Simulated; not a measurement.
# Fe4S8, PBEsol: a self-consistent calculation at fixed positions

Program: an electronic-structure code (development build), plane waves with its own PAW datasets. The cell is a known structure type with other elements put in, at an estimated volume. It was generated, and needn't be a real material.

## Input

Lengths are in Å, energies in eV and positions fractional. Keys for the starting density, mixing and convergence are left out.

```yaml
crystal:
  lattice:
    - [5.641305, 0.0, 0.0]
    - [0.0, 5.641305, 0.0]
    - [0.0, 0.0, 5.641305]
  atoms:
    - { symbol: Fe, position: [0.0, 0.0, 0.0] }
    - { symbol: Fe, position: [0.5, 0.0, 0.5] }
    - { symbol: Fe, position: [0.5, 0.5, 0.0] }
    - { symbol: Fe, position: [0.0, 0.5, 0.5] }
    - { symbol: S, position: [0.3955, 0.3955, 0.3955] }
    - { symbol: S, position: [0.1045, 0.6045, 0.8955] }
    - { symbol: S, position: [0.8955, 0.1045, 0.6045] }
    - { symbol: S, position: [0.6045, 0.8955, 0.1045] }
    - { symbol: S, position: [0.6045, 0.6045, 0.6045] }
    - { symbol: S, position: [0.8955, 0.3955, 0.1045] }
    - { symbol: S, position: [0.1045, 0.8955, 0.3955] }
    - { symbol: S, position: [0.3955, 0.1045, 0.8955] }
kpoints:
  mp_grid: { grid: [3, 3, 3], shift: [0.5, 0.5, 0.5] }
magnetization:
  spin_polarized: false
scf:
  occupations: { method: fermi_dirac }
hamiltonian:
  pseudopotentials: { kind: paw }
  xc: pbesol
basis:
  ecutwfc: 420
```

## Result

- Free energy: -24880.1225 eV per cell, -2073.3435 eV per atom (its zero depends on the PAW datasets)
- Energy extrapolated to zero smearing: -24880.1093 eV per cell
- Valence electrons: 112
- k-points at the start of the run: 4
- Spin: not polarised

Electrons near each atom are the smooth valence density's integral over a sphere (radii in Å: Fe 1.40, S 1.32). The spheres may overlap, only waves up to 11 Å⁻¹ are summed, and the values aren't ionic charges.

| Atom | Electrons |
|---|---|
| Fe 1 | 15.89 |
| Fe 2 | 15.89 |
| Fe 3 | 15.89 |
| Fe 4 | 15.89 |
| S 5 | 5.53 |
| S 6 | 5.53 |
| S 7 | 5.53 |
| S 8 | 5.53 |
| S 9 | 5.53 |
| S 10 | 5.53 |
| S 11 | 5.53 |
| S 12 | 5.53 |

Long-wave Fourier components of the smooth valence density, as its integral over the cell times exp(-iG·r), in electrons:

| h k l | d, Å | Re | Im |
|---|---|---|---|
| 1 1 1 | 3.257 | 36.5 | 0.00 |
| 1 1 -1 | 3.257 | 36.5 | 0.00 |
| 1 -1 1 | 3.257 | 36.5 | 0.00 |
| 1 -1 -1 | 3.257 | 36.5 | 0.00 |
| 0 0 2 | 2.821 | 48.7 | 0.00 |
| 0 2 0 | 2.821 | 48.7 | 0.00 |
| 2 0 0 | 2.821 | 48.7 | 0.00 |
| 0 2 1 | 2.523 | 8.28 | 0.00 |
| 0 2 -1 | 2.523 | -8.28 | 0.00 |
| 1 0 2 | 2.523 | 8.28 | 0.00 |
| 1 0 -2 | 2.523 | -8.28 | 0.00 |
| 2 1 0 | 2.523 | 8.28 | 0.00 |
| 2 -1 0 | 2.523 | -8.28 | 0.00 |
| 1 1 2 | 2.303 | -5.20 | 0.00 |

This state isn't known to be the ground state.
